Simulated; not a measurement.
# Ni2O2, PBE +U: a self-consistent calculation at fixed positions

Program: an electronic-structure code (development build), plane waves with its own PAW datasets. The cell is a known structure type with other elements put in, at an estimated volume. It was generated, and needn't be a real material.

## Input

Lengths are in Å, energies in eV and positions fractional. Keys for the starting density, mixing and convergence are left out.

```yaml
crystal:
  lattice:
    - [4.15428722, 2.07714361, 2.07714361]
    - [2.07714361, 4.15428722, 2.07714361]
    - [2.07714361, 2.07714361, 4.15428722]
  atoms:
    - { symbol: Ni, position: [0.0, 0.0, 0.0], spin: 2.0 }
    - { symbol: Ni, position: [0.5, 0.5, 0.5], spin: 2.0 }
    - { symbol: O, position: [0.25, 0.25, 0.25] }
    - { symbol: O, position: [0.75, 0.75, 0.75] }
kpoints:
  mp_grid: { grid: [7, 7, 7], shift: [0.0, 0.0, 0.0] }
magnetization:
  spin_polarized: true
scf:
  occupations: { method: fermi_dirac }
hamiltonian:
  pseudopotentials: { kind: paw }
  xc: pbe
  hubbard:
    sites: [{ species: Ni, l: d, u_eff: 3.49 }]
    projectors: all-electron-ortho-atomic
basis:
  ecutwfc: 420
```

## Result

- Free energy: -12810.3777 eV per cell, -3202.5944 eV per atom (its zero depends on the PAW datasets)
- Energy extrapolated to zero smearing: -12810.3777 eV per cell
- Valence electrons: 48
- k-points at the start of the run: 172 (the crystal's symmetry wasn't imposed)
- Spin: collinear
- Total spin moment of the cell: about 0.0 μB

Electrons near each atom are the smooth valence density's integral over a sphere (radii in Å: Ni 1.38, O 0.95). The spheres may overlap, only waves up to 11 Å⁻¹ are summed, and the values aren't ionic charges. The spin moments are the program's own, from other spheres that don't overlap.

| Atom | Electrons | Spin moment, μB |
|---|---|---|
| Ni 1 | 17.75 | 1.57 |
| Ni 2 | 17.75 | -1.57 |
| O 3 | 5.72 | 0.00 |
| O 4 | 5.72 | 0.00 |

Long-wave Fourier components of the smooth valence density, as its integral over the cell times exp(-iG·r), in electrons:

| h k l | d, Å | Re | Im |
|---|---|---|---|
| 0 1 1 | 2.398 | 16.4 | 0.00 |
| 1 0 1 | 2.398 | 16.4 | 0.00 |
| 1 1 0 | 2.398 | 16.4 | 0.00 |
| 2 2 2 | 2.398 | 16.4 | 0.00 |
| 1 1 2 | 2.077 | 27.9 | 0.00 |
| 1 2 1 | 2.077 | 27.9 | 0.00 |
| 2 1 1 | 2.077 | 27.9 | 0.00 |
| 0 1 -1 | 1.469 | 18.8 | 0.00 |
| 1 0 -1 | 1.469 | 18.8 | 0.00 |
| 1 -1 0 | 1.469 | 18.8 | 0.00 |
| 2 3 3 | 1.469 | 18.8 | 0.00 |
| 3 2 3 | 1.469 | 18.8 | 0.00 |
| 3 3 2 | 1.469 | 18.8 | 0.00 |
| 0 0 2 | 1.253 | 9.92 | 0.00 |

This state isn't known to be the ground state.
